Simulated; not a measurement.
# La2F2O2Te, r2SCAN: a self-consistent calculation at fixed positions

Program: an electronic-structure code (development build), plane waves with its own PAW datasets. The cell is a crystal's, with a point defect. It was generated, and needn't be a real material.

## Input

Lengths are in Å, energies in eV and positions fractional. Keys for the starting density, mixing and convergence are left out.

```yaml
crystal:
  lattice:
    - [2.170563, 3.771111, -0.047346]
    - [-2.255538, 3.820171, 0.000852]
    - [-0.051826, -2.575066, 7.368184]
  atoms:
    - { symbol: La, position: [0.224302, 0.263301, 0.70933] }
    - { symbol: La, position: [0.77038, 0.744199, 0.288063] }
    - { symbol: F, position: [0.39241, 0.356128, 0.132307] }
    - { symbol: F, position: [0.595827, 0.596947, 0.870437] }
    - { symbol: O, position: [0.111381, 0.100475, 0.361122] }
    - { symbol: O, position: [0.918497, 0.864726, 0.654473] }
    - { symbol: Te, position: [0.049866, 0.92393, 0.96454] }
kpoints:
  mp_grid: { grid: [5, 5, 3], shift: [0.0, 0.0, 0.5] }
magnetization:
  spin_polarized: false
scf:
  occupations: { method: fermi_dirac }
  lower_state_search: "off"
hamiltonian:
  pseudopotentials: { kind: paw }
  xc: r2scan
total_charge: -2
basis:
  ecutwfc: 500
```

## Result

- Free energy: -22264.8532 eV per cell, -3180.6933 eV per atom (its zero depends on the PAW datasets)
- Energy extrapolated to zero smearing: -22264.7920 eV per cell
- Valence electrons: 66
- k-points at the start of the run: 38
- Spin: not polarised

Electrons near each atom are the smooth valence density's integral over a sphere (radii in Å: La 1.40, F 0.96, O 0.95, Te 1.40). The spheres may overlap, only waves up to 11 Å⁻¹ are summed, and the values aren't ionic charges.

| Atom | Electrons |
|---|---|
| La 1 | 8.41 |
| La 2 | 8.27 |
| F 3 | 6.75 |
| F 4 | 6.79 |
| O 5 | 5.68 |
| O 6 | 5.72 |
| Te 7 | 14.55 |

Long-wave Fourier components of the smooth valence density, as its integral over the cell times exp(-iG·r), in electrons:

| h k l | d, Å | Re | Im |
|---|---|---|---|
| 0 0 1 | 7.351 | 12.0 | 3.43 |
| 0 1 0 | 3.811 | 8.30 | 4.66 |
| 1 1 -1 | 3.748 | 12.4 | -1.49 |
| 1 0 0 | 3.715 | 10.9 | -4.67 |
| 0 0 2 | 3.675 | -3.00 | 4.92 |
| 0 1 -1 | 3.629 | 1.47 | 3.30 |
| 1 0 -1 | 3.608 | -2.85 | -5.74 |
| 1 1 0 | 3.574 | 4.55 | 2.28 |
| 0 1 1 | 3.181 | -4.16 | 4.04 |
| 1 1 -2 | 3.144 | -2.87 | -6.15 |
| 1 0 1 | 3.085 | -2.34 | 0.31 |
| 1 0 -2 | 2.909 | 9.67 | -6.04 |
| 0 1 -2 | 2.887 | 13.6 | 0.01 |
| 1 1 1 | 2.859 | 11.6 | 5.21 |

This state isn't known to be the ground state.
